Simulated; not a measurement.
# Ge2Ag2Ba, r2SCAN: a self-consistent calculation at fixed positions

Program: an electronic-structure code (development build), plane waves with its own PAW datasets. The cell matches entry 7209360 of the Crystallography Open Database, at 1.039 times its volume per atom.

## Input

Lengths are in Å, energies in eV and positions fractional. Keys for the starting density, mixing and convergence are left out.

```yaml
crystal:
  lattice:
    - [0.0, 4.638371, 0.0]
    - [4.638371, 0.0, 0.0]
    - [2.319186, 2.319186, -5.413121]
  atoms:
    - { symbol: Ge, position: [0.38, 0.38, 0.24] }
    - { symbol: Ge, position: [0.62, 0.62, 0.76] }
    - { symbol: Ag, position: [0.75, 0.25, 0.5] }
    - { symbol: Ag, position: [0.25, 0.75, 0.5] }
    - { symbol: Ba, position: [0.0, 0.0, 0.0] }
kpoints:
  mp_grid: { grid: [4, 4, 4], shift: [0.0, 0.0, 0.5] }
magnetization:
  spin_polarized: false
scf:
  occupations: { method: fermi_dirac }
  lower_state_search: "off"
hamiltonian:
  pseudopotentials: { kind: paw }
  xc: r2scan
basis:
  ecutwfc: 500
```

## Result

- Free energy: -29779.9167 eV per cell, -5955.9833 eV per atom (its zero depends on the PAW datasets)
- Energy extrapolated to zero smearing: -29779.8806 eV per cell
- Valence electrons: 76
- k-points at the start of the run: 11
- Spin: not polarised

Electrons near each atom are the smooth valence density's integral over a sphere (radii in Å: Ge 1.40, Ag 1.40, Ba 1.40). The spheres may overlap, only waves up to 11 Å⁻¹ are summed, and the values aren't ionic charges.

| Atom | Electrons |
|---|---|
| Ge 1 | 12.90 |
| Ge 2 | 12.90 |
| Ag 3 | 18.11 |
| Ag 4 | 18.11 |
| Ba 5 | 7.37 |

Long-wave Fourier components of the smooth valence density, as its integral over the cell times exp(-iG·r), in electrons:

| h k l | d, Å | Re | Im |
|---|---|---|---|
| 0 0 1 | 5.413 | -24.8 | 0.00 |
| 0 1 1 | 4.263 | -11.1 | 0.00 |
| 1 0 1 | 4.263 | -11.1 | 0.00 |
| 0 1 0 | 4.263 | -11.1 | 0.00 |
| 1 0 0 | 4.263 | -11.1 | 0.00 |
| 1 1 1 | 3.280 | -2.62 | 0.00 |
| 1 -1 0 | 3.280 | -2.62 | 0.00 |
| 0 1 2 | 2.848 | 15.0 | 0.00 |
| 1 0 2 | 2.848 | 15.0 | 0.00 |
| 0 1 -1 | 2.848 | 15.0 | 0.00 |
| 1 0 -1 | 2.848 | 15.0 | 0.00 |
| 1 1 2 | 2.805 | 28.2 | 0.00 |
| 1 -1 1 | 2.805 | 28.2 | 0.00 |
| 1 -1 -1 | 2.805 | 28.2 | 0.00 |

This state isn't known to be the ground state.
